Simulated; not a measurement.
# OsCs2F6, r2SCAN: a self-consistent calculation at fixed positions

Program: an electronic-structure code (development build), plane waves with its own PAW datasets. The cell is a known structure type with other elements put in, then strained and with its atoms displaced. It was generated, and needn't be a real material.

## Input

Lengths are in Å, energies in eV and positions fractional. Keys for the starting density, mixing and convergence are left out.

```yaml
crystal:
  lattice:
    - [6.109619, 0.016218, 0.044393]
    - [-3.040764, 5.282091, -0.093401]
    - [0.035619, -0.06597, 4.782402]
  atoms:
    - { symbol: Os, position: [0.98368, 0.970436, 0.496385] }
    - { symbol: Cs, position: [0.678418, 0.364933, 0.220969] }
    - { symbol: Cs, position: [0.391057, 0.700373, 0.807105] }
    - { symbol: F, position: [0.168823, 0.307785, 0.278487] }
    - { symbol: F, position: [0.722474, 0.896311, 0.31688] }
    - { symbol: F, position: [0.136164, 0.868564, 0.263794] }
    - { symbol: F, position: [0.288823, 0.114476, 0.659373] }
    - { symbol: F, position: [0.810838, 0.691743, 0.738042] }
    - { symbol: F, position: [0.777352, 0.174434, 0.733936] }
kpoints:
  mp_grid: { grid: [4, 4, 4], shift: [0.5, 0.5, 0.5] }
magnetization:
  spin_polarized: false
scf:
  occupations: { method: fermi_dirac }
  lower_state_search: "off"
hamiltonian:
  pseudopotentials: { kind: paw }
  xc: r2scan
total_charge: -1
basis:
  ecutwfc: 500
```

## Result

- Free energy: -27620.5380 eV per cell, -3068.9487 eV per atom (its zero depends on the PAW datasets)
- Energy extrapolated to zero smearing: -27620.4298 eV per cell
- Valence electrons: 77
- k-points at the start of the run: 32
- Spin: not polarised

Electrons near each atom are the smooth valence density's integral over a sphere (radii in Å: Os 1.40, Cs 1.40, F 0.96). The spheres may overlap, only waves up to 11 Å⁻¹ are summed, and the values aren't ionic charges.

| Atom | Electrons |
|---|---|
| Os 1 | 16.93 |
| Cs 2 | 6.76 |
| Cs 3 | 6.77 |
| F 4 | 6.75 |
| F 5 | 7.03 |
| F 6 | 6.95 |
| F 7 | 6.90 |
| F 8 | 6.83 |
| F 9 | 6.73 |

Long-wave Fourier components of the smooth valence density, as its integral over the cell times exp(-iG·r), in electrons:

| h k l | d, Å | Re | Im |
|---|---|---|---|
| 1 0 0 | 5.303 | 14.0 | 4.95 |
| 0 1 0 | 5.289 | 19.7 | 2.03 |
| 1 -1 0 | 5.277 | 17.4 | -3.00 |
| 0 0 1 | 4.781 | -18.3 | -0.79 |
| 0 1 -1 | 3.596 | -14.3 | 0.78 |
| 1 -1 1 | 3.591 | -13.2 | -1.93 |
| 1 0 -1 | 3.552 | -6.88 | 4.90 |
| 1 0 1 | 3.549 | -16.5 | -5.48 |
| 0 1 1 | 3.499 | -16.5 | -0.33 |
| 1 -1 -1 | 3.497 | -15.3 | 5.64 |
| 1 1 0 | 3.061 | 5.57 | 1.48 |
| 2 -1 0 | 3.054 | 6.28 | -6.45 |
| 1 -2 0 | 3.046 | 5.16 | -7.34 |
| 2 0 0 | 2.651 | -14.4 | -1.41 |

This state isn't known to be the ground state.
